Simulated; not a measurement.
# Zr6Os2, r2SCAN: a self-consistent calculation at fixed positions

Program: an electronic-structure code (development build), plane waves with its own PAW datasets. The cell is a known structure type with other elements put in, then strained and with its atoms displaced. It was generated, and needn't be a real material.

## Input

Lengths are in Å, energies in eV and positions fractional. Keys for the starting density, mixing and convergence are left out.

```yaml
crystal:
  lattice:
    - [3.472, 0.046455, 0.047458]
    - [1.659002, -5.338463, 0.116152]
    - [-0.129891, 0.152618, -9.160879]
  atoms:
    - { symbol: Zr, position: [0.103047, 0.697153, 0.9575] }
    - { symbol: Zr, position: [0.826071, 0.284891, 0.438092] }
    - { symbol: Zr, position: [0.875292, 0.246748, 0.044694] }
    - { symbol: Zr, position: [0.189696, 0.699415, 0.559672] }
    - { symbol: Os, position: [0.723314, 0.521662, 0.739215] }
    - { symbol: Os, position: [0.276975, 0.457801, 0.237557] }
    - { symbol: Zr, position: [0.438069, 0.156115, 0.741642] }
    - { symbol: Zr, position: [0.583457, 0.849279, 0.252698] }
kpoints:
  mp_grid: { grid: [5, 4, 2], shift: [0.0, 0.5, 0.0] }
magnetization:
  spin_polarized: false
scf:
  occupations: { method: fermi_dirac }
  lower_state_search: "off"
hamiltonian:
  pseudopotentials: { kind: paw }
  xc: r2scan
basis:
  ecutwfc: 500
```

## Result

- Free energy: -47966.8464 eV per cell, -5995.8558 eV per atom (its zero depends on the PAW datasets)
- Energy extrapolated to zero smearing: -47966.7077 eV per cell
- Valence electrons: 104
- k-points at the start of the run: 20
- Spin: not polarised

Electrons near each atom are the smooth valence density's integral over a sphere (radii in Å: Zr 1.40, Os 1.40). The spheres may overlap, only waves up to 11 Å⁻¹ are summed, and the values aren't ionic charges.

| Atom | Electrons |
|---|---|
| Zr 1 | 10.09 |
| Zr 2 | 10.13 |
| Zr 3 | 10.13 |
| Zr 4 | 10.23 |
| Os 5 | 15.24 |
| Os 6 | 15.10 |
| Zr 7 | 10.10 |
| Zr 8 | 10.00 |

Long-wave Fourier components of the smooth valence density, as its integral over the cell times exp(-iG·r), in electrons:

| h k l | d, Å | Re | Im |
|---|---|---|---|
| 0 0 1 | 9.154 | 0.16 | -0.29 |
| 0 1 0 | 5.358 | -23.3 | -2.64 |
| 0 1 -1 | 4.695 | 2.86 | 1.29 |
| 0 0 2 | 4.577 | -14.7 | -4.29 |
| 0 1 1 | 4.556 | -0.26 | -2.03 |
| 0 1 -2 | 3.541 | 6.82 | -0.74 |
| 0 1 2 | 3.422 | 9.01 | 3.08 |
| 1 0 0 | 3.329 | 0.16 | 1.18 |
| 1 1 0 | 3.274 | 4.74 | 2.58 |
| 1 0 -1 | 3.146 | 11.6 | 0.09 |
| 1 1 -1 | 3.120 | -9.73 | 1.85 |
| 1 0 1 | 3.112 | -2.44 | -0.98 |
| 0 0 3 | 3.051 | 4.20 | -0.29 |
| 1 1 1 | 3.047 | 4.90 | 3.62 |

This state isn't known to be the ground state.
